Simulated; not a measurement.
# Ce4Mn2N6, PBE: a self-consistent calculation at fixed positions

Program: an electronic-structure code (development build), plane waves with its own PAW datasets. The cell is a slab in vacuum. It was generated, and needn't be a real material.

## Input

Lengths are in Å, energies in eV and positions fractional. Keys for the starting density, mixing and convergence are left out.

```yaml
crystal:
  lattice:
    - [6.630734, 0.0, 0.0]
    - [0.861674, 3.258936, 0.0]
    - [0.0, 0.0, 16.525649]
  atoms:
    - { symbol: Ce, position: [0.217487, 0.420408, 0.079411] }
    - { symbol: Ce, position: [0.055891, 0.466337, 0.29397] }
    - { symbol: Ce, position: [0.697016, 0.676284, 0.019307] }
    - { symbol: Ce, position: [0.542147, 0.724233, 0.227535] }
    - { symbol: Mn, position: [0.869665, 0.067585, 0.156446] }
    - { symbol: Mn, position: [0.708463, 0.158398, 0.37074] }
    - { symbol: "N", position: [0.951201, 0.028777, 0.049789] }
    - { symbol: "N", position: [0.801132, 0.091498, 0.265458] }
    - { symbol: "N", position: [0.592419, 0.222901, 0.120218] }
    - { symbol: "N", position: [0.414775, 0.290389, 0.335266] }
    - { symbol: "N", position: [0.184055, 0.897086, 0.190886] }
    - { symbol: "N", position: [0.016794, 0.033615, 0.406325] }
kpoints:
  mp_grid: { grid: [3, 6, 1], shift: [0.5, 0.0, 0.0] }
magnetization:
  spin_polarized: false
scf:
  occupations: { method: fermi_dirac }
  lower_state_search: "off"
hamiltonian:
  pseudopotentials: { kind: paw }
  xc: pbe
basis:
  ecutwfc: 420
```

## Result

- Free energy: -36409.8841 eV per cell, -3034.1570 eV per atom (its zero depends on the PAW datasets)
- Energy extrapolated to zero smearing: -36409.5516 eV per cell
- Valence electrons: 108
- k-points at the start of the run: 10
- Spin: not polarised

Electrons near each atom are the smooth valence density's integral over a sphere (radii in Å: Ce 1.40, Mn 1.40, N 1.02). The spheres may overlap, only waves up to 11 Å⁻¹ are summed, and the values aren't ionic charges.

| Atom | Electrons |
|---|---|
| Ce 1 | 9.49 |
| Ce 2 | 9.52 |
| Ce 3 | 9.54 |
| Ce 4 | 9.56 |
| Mn 5 | 15.84 |
| Mn 6 | 14.88 |
| N 7 | 4.95 |
| N 8 | 5.09 |
| N 9 | 4.94 |
| N 10 | 4.66 |
| N 11 | 4.84 |
| N 12 | 4.49 |

Long-wave Fourier components of the smooth valence density, as its integral over the cell times exp(-iG·r), in electrons:

| h k l | d, Å | Re | Im |
|---|---|---|---|
| 0 0 1 | 16.526 | 21.0 | -74.0 |
| 0 0 2 | 8.263 | -13.8 | -9.10 |
| 1 0 0 | 6.410 | 9.01 | 23.0 |
| 1 0 1 | 5.976 | 16.7 | -4.86 |
| 1 0 -1 | 5.976 | -11.4 | 7.53 |
| 0 0 3 | 5.508 | 11.0 | -14.7 |
| 1 0 2 | 5.065 | -3.94 | -4.83 |
| 1 0 -2 | 5.065 | 4.55 | 5.10 |
| 1 0 3 | 4.178 | 0.63 | 0.85 |
| 1 0 -3 | 4.178 | -9.31 | 9.62 |
| 0 0 4 | 4.131 | -12.0 | -7.47 |
| 1 0 4 | 3.473 | -6.78 | -4.98 |
| 1 0 -4 | 3.473 | 2.53 | -7.67 |
| 0 0 5 | 3.305 | 8.05 | 7.02 |

This state isn't known to be the ground state.
